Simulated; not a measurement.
# S4Gd2K2, PBE: a self-consistent calculation at fixed positions

Program: an electronic-structure code (development build), plane waves with its own PAW datasets. The cell matches entry 2105801 of the Crystallography Open Database, at 1.005 times its volume per atom.

## Input

Lengths are in Å, energies in eV and positions fractional. Keys for the starting density, mixing and convergence are left out.

```yaml
crystal:
  lattice:
    - [2.03910894, -1.17727928, 14.62475072]
    - [-2.03910894, 1.17727928, 7.31237536]
    - [2.03910894, 3.53183784, 0.0]
  atoms:
    - { symbol: S, position: [0.23501, 0.23501, 0.0], spin: 0.0 }
    - { symbol: S, position: [0.73501, 0.23501, 0.5], spin: 0.0 }
    - { symbol: S, position: [0.26499, 0.76499, 0.5], spin: 0.0 }
    - { symbol: S, position: [0.76499, 0.76499, 0.0], spin: 0.0 }
    - { symbol: Gd, position: [0.0, 0.5, 0.5], spin: 7.0 }
    - { symbol: Gd, position: [0.5, 0.5, 0.0], spin: -7.0 }
    - { symbol: K, position: [0.0, 0.0, 0.0], spin: 0.0 }
    - { symbol: K, position: [0.5, 0.0, 0.5], spin: 0.0 }
kpoints:
  mp_grid: { grid: [3, 5, 5], shift: [0.0, 0.0, 0.0] }
magnetization:
  spin_polarized: true
scf:
  occupations: { method: methfessel_paxton, width: 0.0752 }
hamiltonian:
  pseudopotentials: { kind: paw }
  xc: pbe
basis:
  ecutwfc: 420
```

## Result

- Free energy: -25363.4456 eV per cell, -3170.4307 eV per atom (its zero depends on the PAW datasets)
- Energy extrapolated to zero smearing: -25363.4456 eV per cell
- Valence electrons: 78
- k-points at the start of the run: 24
- Spin: collinear
- Total spin moment of the cell: about 0.0 μB

Electrons near each atom are the smooth valence density's integral over a sphere (radii in Å: S 1.32, Gd 1.40, K 1.40). The spheres may overlap, only waves up to 11 Å⁻¹ are summed, and the values aren't ionic charges. The spin moments are the program's own, from other spheres that don't overlap.

| Atom | Electrons | Spin moment, μB |
|---|---|---|
| S 1 | 5.39 | 0.00 |
| S 2 | 5.39 | 0.00 |
| S 3 | 5.39 | 0.00 |
| S 4 | 5.39 | 0.00 |
| Gd 5 | 15.66 | 6.89 |
| Gd 6 | 15.66 | -6.89 |
| K 7 | 7.86 | 0.00 |
| K 8 | 7.86 | 0.00 |

Long-wave Fourier components of the smooth valence density, as its integral over the cell times exp(-iG·r), in electrons:

| h k l | d, Å | Re | Im |
|---|---|---|---|
| 2 1 0 | 7.312 | -22.1 | 0.00 |
| 4 2 0 | 3.656 | 23.7 | 0.00 |
| 0 1 0 | 3.487 | -10.5 | 0.00 |
| 1 0 -1 | 3.487 | -10.5 | 0.00 |
| 1 0 1 | 3.487 | -10.5 | 0.00 |
| 2 0 0 | 3.362 | 21.2 | 0.00 |
| 1 1 -1 | 3.362 | 21.2 | 0.00 |
| 1 1 1 | 3.362 | 21.2 | 0.00 |
| 2 2 0 | 2.969 | 40.5 | 0.00 |
| 3 1 -1 | 2.969 | 40.5 | 0.00 |
| 3 1 1 | 2.969 | 40.5 | 0.00 |
| 4 1 0 | 2.751 | -5.81 | 0.00 |
| 3 2 -1 | 2.751 | -5.81 | 0.00 |
| 3 2 1 | 2.751 | -5.81 | 0.00 |

This state isn't known to be the ground state.
